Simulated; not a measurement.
# VB, a composed functional: a self-consistent calculation at fixed positions

Program: an electronic-structure code (development build), plane waves with its own PAW datasets. The cell is a known structure type with other elements put in, at an estimated volume. It was generated, and needn't be a real material.

## Input

Lengths are in Å, energies in eV and positions fractional. Keys for the starting density, mixing and convergence are left out.

```yaml
crystal:
  lattice:
    - [2.727527, 0.0, 0.0]
    - [0.0, 2.727527, 0.0]
    - [0.0, 0.0, 2.727527]
  atoms:
    - { symbol: V, position: [0.5, 0.5, 0.5] }
    - { symbol: B, position: [0.0, 0.0, 0.0] }
kpoints:
  mp_grid: { grid: [7, 7, 7], shift: [0.0, 0.0, 0.0] }
magnetization:
  spin_polarized: false
scf:
  occupations: { method: fermi_dirac }
  lower_state_search: "off"
hamiltonian:
  pseudopotentials: { kind: paw }
  xc: { exchange: r2scan, correlation: pbe }
basis:
  ecutwfc: 500
```

## Result

- Free energy: -3073.1291 eV per cell, -1536.5645 eV per atom (its zero depends on the PAW datasets)
- Energy extrapolated to zero smearing: -3073.0983 eV per cell
- Valence electrons: 16
- k-points at the start of the run: 20
- Spin: not polarised

Electrons near each atom are the smooth valence density's integral over a sphere (radii in Å: V 1.40, B 1.15). The spheres may overlap, only waves up to 11 Å⁻¹ are summed, and the values aren't ionic charges.

| Atom | Electrons |
|---|---|
| V 1 | 12.58 |
| B 2 | 2.77 |

Long-wave Fourier components of the smooth valence density, as the integral over the cell of the density times exp(-iG·r), in electrons:

| h k l | d, Å | Re | Im |
|---|---|---|---|
| 0 0 1 | 2.728 | -6.60 | 0.00 |
| 0 1 0 | 2.728 | -6.60 | 0.00 |
| 1 0 0 | 2.728 | -6.60 | 0.00 |
| 0 1 1 | 1.929 | 5.76 | 0.00 |
| 0 1 -1 | 1.929 | 5.76 | 0.00 |
| 1 0 1 | 1.929 | 5.76 | 0.00 |
| 1 0 -1 | 1.929 | 5.76 | 0.00 |
| 1 1 0 | 1.929 | 5.76 | 0.00 |
| 1 -1 0 | 1.929 | 5.76 | 0.00 |
| 1 1 1 | 1.575 | -4.01 | 0.00 |
| 1 1 -1 | 1.575 | -4.01 | 0.00 |
| 1 -1 1 | 1.575 | -4.01 | 0.00 |
| 1 -1 -1 | 1.575 | -4.01 | 0.00 |
| 0 0 2 | 1.364 | 3.15 | 0.00 |

This state isn't known to be the ground state.
